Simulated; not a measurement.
# Sn2Mn2F12, PBE +U: a self-consistent calculation at fixed positions

Program: an electronic-structure code (development build), plane waves with its own PAW datasets. The cell matches entry 1537431 of the Crystallography Open Database, at 0.968 times its volume per atom.

## Input

Lengths are in Å, energies in eV and positions fractional. Keys for the starting density, mixing and convergence are left out.

```yaml
crystal:
  lattice:
    - [2.67539591, 1.5446381, 4.66043088]
    - [-5.35079182, 3.0892762, 9.32086176]
    - [0.0, -3.0892762, 4.66043088]
  atoms:
    - { symbol: Sn, position: [0.0, 0.0, 0.0] }
    - { symbol: Sn, position: [0.0, 0.5, 0.0] }
    - { symbol: Mn, position: [0.5, 0.25, 0.5], spin: 4.5 }
    - { symbol: Mn, position: [0.5, 0.75, 0.5], spin: -4.5 }
    - { symbol: F, position: [0.421, 0.4045, 0.019] }
    - { symbol: F, position: [0.421, 0.9045, 0.019] }
    - { symbol: F, position: [0.019, 0.2105, 0.809] }
    - { symbol: F, position: [0.019, 0.7105, 0.809] }
    - { symbol: F, position: [0.809, 0.0095, 0.421] }
    - { symbol: F, position: [0.809, 0.5095, 0.421] }
    - { symbol: F, position: [0.579, 0.0955, 0.981] }
    - { symbol: F, position: [0.579, 0.5955, 0.981] }
    - { symbol: F, position: [0.981, 0.2895, 0.191] }
    - { symbol: F, position: [0.981, 0.7895, 0.191] }
    - { symbol: F, position: [0.191, 0.4905, 0.579] }
    - { symbol: F, position: [0.191, 0.9905, 0.579] }
kpoints:
  mp_grid: { grid: [4, 2, 4], shift: [0.0, 0.0, 0.0] }
magnetization:
  spin_polarized: true
scf:
  occupations: { method: fermi_dirac }
hamiltonian:
  pseudopotentials: { kind: paw }
  xc: pbe
  hubbard:
    projectors: all-electron-ortho-atomic
    sites: [{ species: Mn, l: d, u_eff: 6.44 }]
basis:
  ecutwfc: 420
```

## Result

- Free energy: -29548.1565 eV per cell, -1846.7598 eV per atom (its zero depends on the PAW datasets)
- Energy extrapolated to zero smearing: -29548.1565 eV per cell
- Valence electrons: 142
- k-points at the start of the run: 20
- Spin: collinear
- Total spin moment of the cell: about 0.0 μB

Electrons near each atom are the smooth valence density's integral over a sphere (radii in Å: Sn 1.40, Mn 1.40, F 0.96). The spheres may overlap, only waves up to 11 Å⁻¹ are summed, and the values aren't ionic charges. The spin moments are the program's own, from other spheres that don't overlap.

| Atom | Electrons | Spin moment, μB |
|---|---|---|
| Sn 1 | 12.59 | 0.00 |
| Sn 2 | 12.59 | 0.00 |
| Mn 3 | 13.31 | 4.55 |
| Mn 4 | 13.31 | -4.55 |
| F 5 | 6.69 | 0.00 |
| F 6 | 6.69 | 0.00 |
| F 7 | 6.69 | 0.00 |
| F 8 | 6.69 | 0.00 |
| F 9 | 6.69 | 0.00 |
| F 10 | 6.69 | 0.00 |
| F 11 | 6.69 | 0.00 |
| F 12 | 6.69 | 0.00 |
| F 13 | 6.69 | 0.00 |
| F 14 | 6.69 | 0.00 |
| F 15 | 6.69 | 0.00 |
| F 16 | 6.69 | 0.00 |

Long-wave Fourier components of the smooth valence density, as its integral over the cell times exp(-iG·r), in electrons:

| h k l | d, Å | Re | Im |
|---|---|---|---|
| 1 2 1 | 4.660 | -3.03 | 0.00 |
| 0 2 0 | 4.399 | 8.44 | 0.00 |
| 1 0 0 | 4.399 | 8.44 | 0.00 |
| 0 0 1 | 4.399 | 8.44 | 0.00 |
| 0 2 1 | 3.862 | 33.5 | 0.00 |
| 1 0 1 | 3.862 | 33.5 | 0.00 |
| 1 2 0 | 3.862 | 33.5 | 0.00 |
| 1 4 1 | 2.791 | 41.9 | 0.00 |
| 2 2 1 | 2.791 | 41.9 | 0.00 |
| 1 2 2 | 2.791 | 41.9 | 0.00 |
| 1 -2 0 | 2.675 | 6.44 | 0.00 |
| 0 2 -1 | 2.675 | 6.44 | 0.00 |
| 1 0 -1 | 2.675 | 6.44 | 0.00 |
| 1 4 2 | 2.394 | -13.9 | 0.00 |

This state isn't known to be the ground state.
